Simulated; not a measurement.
# K2CuO2, HSE06: a self-consistent calculation at fixed positions

Program: an electronic-structure code (development build), plane waves with its own PAW datasets. The cell is a known structure type with other elements put in, at an estimated volume. It was generated, and needn't be a real material.

## Input

Lengths are in Å, energies in eV and positions fractional. Keys for the starting density, mixing and convergence are left out.

```yaml
crystal:
  lattice:
    - [0.0, 3.99737451, 0.0]
    - [3.99737451, 0.0, 0.0]
    - [1.99868776, 1.99868776, -6.49158738]
  atoms:
    - { symbol: K, position: [0.6574, 0.6574, 0.6852] }
    - { symbol: K, position: [0.3426, 0.3426, 0.3148] }
    - { symbol: Cu, position: [0.0, 0.0, 0.0], spin: 1.0 }
    - { symbol: O, position: [0.8686, 0.8686, 0.2628] }
    - { symbol: O, position: [0.1314, 0.1314, 0.7372] }
kpoints:
  mp_grid: { grid: [3, 3, 2], shift: [0, 0, 0] }
magnetization:
  spin_polarized: true
scf:
  occupations: { method: methfessel_paxton, width: 0.0485 }
hamiltonian:
  pseudopotentials: { kind: paw }
  xc: hse06
basis:
  ecutwfc: 420
```

## Result

The hybrid ran on the mesh above. Its free energy and density were then corrected to a 5×5×3 mesh, by adding the change that a PBE run showed between the two meshes.

- Free energy: -10835.8296 eV per cell, -2167.1659 eV per atom (its zero depends on the PAW datasets)
- Valence electrons: 49
- k-points at the start of the run: 8
- Spin: collinear
- Total spin moment of the cell: about 1.0 μB

Electrons near each atom are the smooth valence density's integral over a sphere (radii in Å: K 1.40, Cu 1.40, O 0.95). The spheres may overlap, only waves up to 11 Å⁻¹ are summed, and the values aren't ionic charges. The spin moments are the program's own, from other spheres that don't overlap.

| Atom | Electrons | Spin moment, μB |
|---|---|---|
| K 1 | 7.86 | 0.00 |
| K 2 | 7.86 | 0.00 |
| Cu 3 | 19.67 | 0.49 |
| O 4 | 5.65 | 0.24 |
| O 5 | 5.65 | 0.24 |

Long-wave Fourier components of the smooth valence density, as its integral over the cell times exp(-iG·r), in electrons:

| h k l | d, Å | Re | Im |
|---|---|---|---|
| 0 0 1 | 6.492 | 10.7 | 0.00 |
| 0 1 0 | 3.820 | 16.2 | 0.00 |
| 0 1 1 | 3.820 | 16.2 | 0.00 |
| 1 0 0 | 3.820 | 16.2 | 0.00 |
| 1 0 1 | 3.820 | 16.2 | 0.00 |
| 0 0 2 | 3.246 | -2.12 | 0.00 |
| 0 1 -1 | 2.936 | 17.1 | 0.00 |
| 1 0 2 | 2.936 | 17.1 | 0.00 |
| 0 1 2 | 2.936 | 17.1 | 0.00 |
| 1 0 -1 | 2.936 | 17.1 | 0.00 |
| 1 1 1 | 2.827 | 32.2 | 0.00 |
| 1 -1 0 | 2.827 | 32.4 | 0.00 |
| 1 1 0 | 2.592 | 9.25 | 0.00 |
| 1 1 2 | 2.592 | 9.25 | 0.00 |

This state isn't known to be the ground state.
